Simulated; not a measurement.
# Se2Gd2O2, a composed functional: a self-consistent calculation at fixed positions

Program: an electronic-structure code (development build), plane waves with its own PAW datasets. The cell is a known structure type with other elements put in, at an estimated volume. It was generated, and needn't be a real material.

## Input

Lengths are in Å, energies in eV and positions fractional. Keys for the starting density, mixing and convergence are left out.

```yaml
crystal:
  lattice:
    - [3.988885, 0.0, 0.0]
    - [0.0, 3.988885, 0.0]
    - [0.0, 0.0, 7.457783]
  atoms:
    - { symbol: Se, position: [0.0, 0.5, 0.635] }
    - { symbol: Se, position: [0.5, 0.0, 0.365] }
    - { symbol: Gd, position: [0.0, 0.5, 0.17] }
    - { symbol: Gd, position: [0.5, 0.0, 0.83] }
    - { symbol: O, position: [0.0, 0.0, 0.0] }
    - { symbol: O, position: [0.5, 0.5, 0.0] }
kpoints:
  mp_grid: { grid: [5, 5, 3], shift: [0.5, 0.5, 0.5] }
magnetization:
  spin_polarized: false
scf:
  occupations: { method: fermi_dirac }
  lower_state_search: standard
hamiltonian:
  pseudopotentials: { kind: paw }
  xc: { exchange: r2scan, correlation: pbe }
basis:
  ecutwfc: 500
```

## Result

- Free energy: -30775.0269 eV per cell, -5129.1712 eV per atom (its zero depends on the PAW datasets)
- Energy extrapolated to zero smearing: -30774.8693 eV per cell
- Valence electrons: 80
- k-points at the start of the run: 38 (the crystal's symmetry wasn't imposed)
- Spin: not polarised

Electrons near each atom are the smooth valence density's integral over a sphere (radii in Å: Se 1.40, Gd 1.40, O 0.95). The spheres may overlap, only waves up to 11 Å⁻¹ are summed, and the values aren't ionic charges.

| Atom | Electrons |
|---|---|
| Se 1 | 14.84 |
| Se 2 | 14.84 |
| Gd 3 | 15.70 |
| Gd 4 | 15.70 |
| O 5 | 5.69 |
| O 6 | 5.68 |

Long-wave Fourier components of the smooth valence density, as its integral over the cell times exp(-iG·r), in electrons:

| h k l | d, Å | Re | Im |
|---|---|---|---|
| 0 0 1 | 7.458 | 7.38 | 0.00 |
| 0 1 0 | 3.989 | 0.03 | 0.00 |
| 1 0 0 | 3.989 | 0.03 | 0.00 |
| 0 0 2 | 3.729 | -5.95 | 0.00 |
| 0 1 1 | 3.517 | 0.01 | 2.70 |
| 0 1 -1 | 3.517 | 0.01 | -2.70 |
| 1 0 1 | 3.517 | 0.01 | -2.70 |
| 1 0 -1 | 3.517 | 0.01 | 2.70 |
| 1 1 0 | 2.821 | -31.8 | 0.00 |
| 1 -1 0 | 2.821 | -31.8 | 0.00 |
| 0 1 2 | 2.724 | 0.02 | 36.3 |
| 0 1 -2 | 2.724 | 0.02 | -36.3 |
| 1 0 2 | 2.724 | 0.02 | -36.3 |
| 1 0 -2 | 2.724 | 0.02 | 36.3 |

This state isn't known to be the ground state.
